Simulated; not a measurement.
# Ru2Co4TlCl, a composed functional: a self-consistent calculation at fixed positions

Program: an electronic-structure code (development build), plane waves with its own PAW datasets. The cell is a stack of two films. It was generated, and needn't be a real material.

## Input

Lengths are in Å, energies in eV and positions fractional. Keys for the starting density, mixing and convergence are left out.

```yaml
crystal:
  lattice:
    - [4.475101, 0.007005, -0.023675]
    - [0.008796, 5.535807, 0.010947]
    - [-0.034093, 0.012554, 6.196031]
  atoms:
    - { symbol: Ru, position: [0.650528, 0.78136, 0.118495] }
    - { symbol: Ru, position: [0.144049, 0.277604, 0.336359] }
    - { symbol: Co, position: [0.820089, 0.138496, 0.12567] }
    - { symbol: Co, position: [0.480339, 0.421645, 0.109803] }
    - { symbol: Co, position: [0.321744, 0.918118, 0.334227] }
    - { symbol: Co, position: [0.97061, 0.651648, 0.3284] }
    - { symbol: Tl, position: [0.80653, 0.474069, 0.717727] }
    - { symbol: Cl, position: [0.320835, 0.979589, 0.711554] }
kpoints:
  mp_grid: { grid: [4, 3, 3], shift: [0.0, 0.5, 0.5] }
magnetization:
  spin_polarized: false
scf:
  occupations: { method: fermi_dirac }
  lower_state_search: "off"
hamiltonian:
  pseudopotentials: { kind: paw }
  xc: { exchange: r2scan, correlation: pbe }
basis:
  ecutwfc: 500
```

## Result

- Free energy: -44833.7320 eV per cell, -5604.2165 eV per atom (its zero depends on the PAW datasets)
- Energy extrapolated to zero smearing: -44833.5309 eV per cell
- Valence electrons: 120
- k-points at the start of the run: 19
- Spin: not polarised

Electrons near each atom are the smooth valence density's integral over a sphere (radii in Å: Ru 1.40, Co 1.39, Tl 1.40, Cl 1.28). The spheres may overlap, only waves up to 11 Å⁻¹ are summed, and the values aren't ionic charges.

| Atom | Electrons |
|---|---|
| Ru 1 | 15.93 |
| Ru 2 | 15.69 |
| Co 3 | 17.38 |
| Co 4 | 17.17 |
| Co 5 | 17.37 |
| Co 6 | 17.45 |
| Tl 7 | 11.20 |
| Cl 8 | 6.19 |

Long-wave Fourier components of the smooth valence density, as its integral over the cell times exp(-iG·r), in electrons:

| h k l | d, Å | Re | Im |
|---|---|---|---|
| 0 0 1 | 6.196 | 7.28 | -53.6 |
| 0 1 0 | 5.536 | -3.52 | 0.06 |
| 1 0 0 | 4.475 | 1.25 | 5.53 |
| 0 1 1 | 4.136 | 0.78 | -12.9 |
| 0 1 -1 | 4.120 | -5.11 | -1.38 |
| 1 0 -1 | 3.646 | -12.5 | 25.7 |
| 1 0 1 | 3.609 | -23.9 | 20.1 |
| 1 1 0 | 3.486 | -7.03 | -14.3 |
| 1 -1 0 | 3.475 | -1.39 | -6.99 |
| 0 0 2 | 3.098 | -25.0 | -9.26 |
| 1 1 -1 | 3.045 | 11.8 | 8.64 |
| 1 -1 -1 | 3.045 | 7.02 | 22.4 |
| 1 1 1 | 3.030 | 26.1 | 14.7 |
| 1 -1 1 | 3.017 | 24.5 | 11.5 |

This state isn't known to be the ground state.
